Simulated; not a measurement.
# TiSe2, PBEsol with spin-orbit coupling: a self-consistent calculation at fixed positions

Program: an electronic-structure code (development build), plane waves with its own PAW datasets. The cell is strained, with displaced atoms. It was generated, and needn't be a real material.

## Input

Lengths are in Å, energies in eV and positions fractional. Keys for the starting density, mixing and convergence are left out.

```yaml
crystal:
  lattice:
    - [3.504433, 0.035792, -0.002453]
    - [-1.721219, 3.040341, 0.008515]
    - [-0.004163, 0.014281, 6.003794]
  atoms:
    - { symbol: Ti, position: [0.02184, 0.996965, 0.980588], spin: 1, spin_axis: [-0.00069, 0.00238, 1.0] }
    - { symbol: Se, position: [0.287615, 0.664471, 0.251327] }
    - { symbol: Se, position: [0.629643, 0.296873, 0.737599] }
kpoints:
  mp_grid: { grid: [6, 6, 3], shift: [0.0, 0.0, 0.0] }
magnetization:
  noncollinear: true
  spin_orbit: true
scf:
  occupations: { method: fermi_dirac }
hamiltonian:
  pseudopotentials: { kind: paw_fr }
  xc: pbesol
basis:
  ecutwfc: 420
```

## Result

- Free energy: -13325.9741 eV per cell, -4441.9914 eV per atom (its zero depends on the PAW datasets)
- Energy extrapolated to zero smearing: -13325.9599 eV per cell
- Valence electrons: 44
- k-points at the start of the run: 108
- Spin: spinor wavefunctions, with every site's spin moment under 0.01 μB

Electrons near each atom are the smooth valence density's integral over a sphere (radii in Å: Ti 1.40, Se 1.40). The spheres may overlap, only waves up to 11 Å⁻¹ are summed, and the values aren't ionic charges.

| Atom | Electrons |
|---|---|
| Ti 1 | 11.07 |
| Se 2 | 15.00 |
| Se 3 | 15.11 |

Long-wave Fourier components of the smooth valence density, as its integral over the cell times exp(-iG·r), in electrons:

| h k l | d, Å | Re | Im |
|---|---|---|---|
| 0 0 1 | 6.004 | 8.97 | 1.19 |
| 1 0 0 | 3.067 | -2.86 | -3.74 |
| 0 1 0 | 3.058 | -1.48 | -0.96 |
| 1 -1 0 | 3.014 | -6.06 | -3.01 |
| 0 0 2 | 3.002 | -14.6 | 0.24 |
| 1 0 1 | 2.733 | -10.1 | -5.25 |
| 1 0 -1 | 2.730 | 24.3 | 2.38 |
| 0 1 1 | 2.730 | 25.4 | 3.89 |
| 0 1 -1 | 2.719 | -11.6 | -2.27 |
| 1 -1 -1 | 2.697 | -9.05 | -3.46 |
| 1 -1 1 | 2.690 | 22.7 | 2.58 |
| 0 1 2 | 2.147 | 10.5 | 2.45 |
| 1 0 2 | 2.147 | 13.8 | 3.45 |
| 1 0 -2 | 2.144 | 11.4 | -0.61 |

This state isn't known to be the ground state.
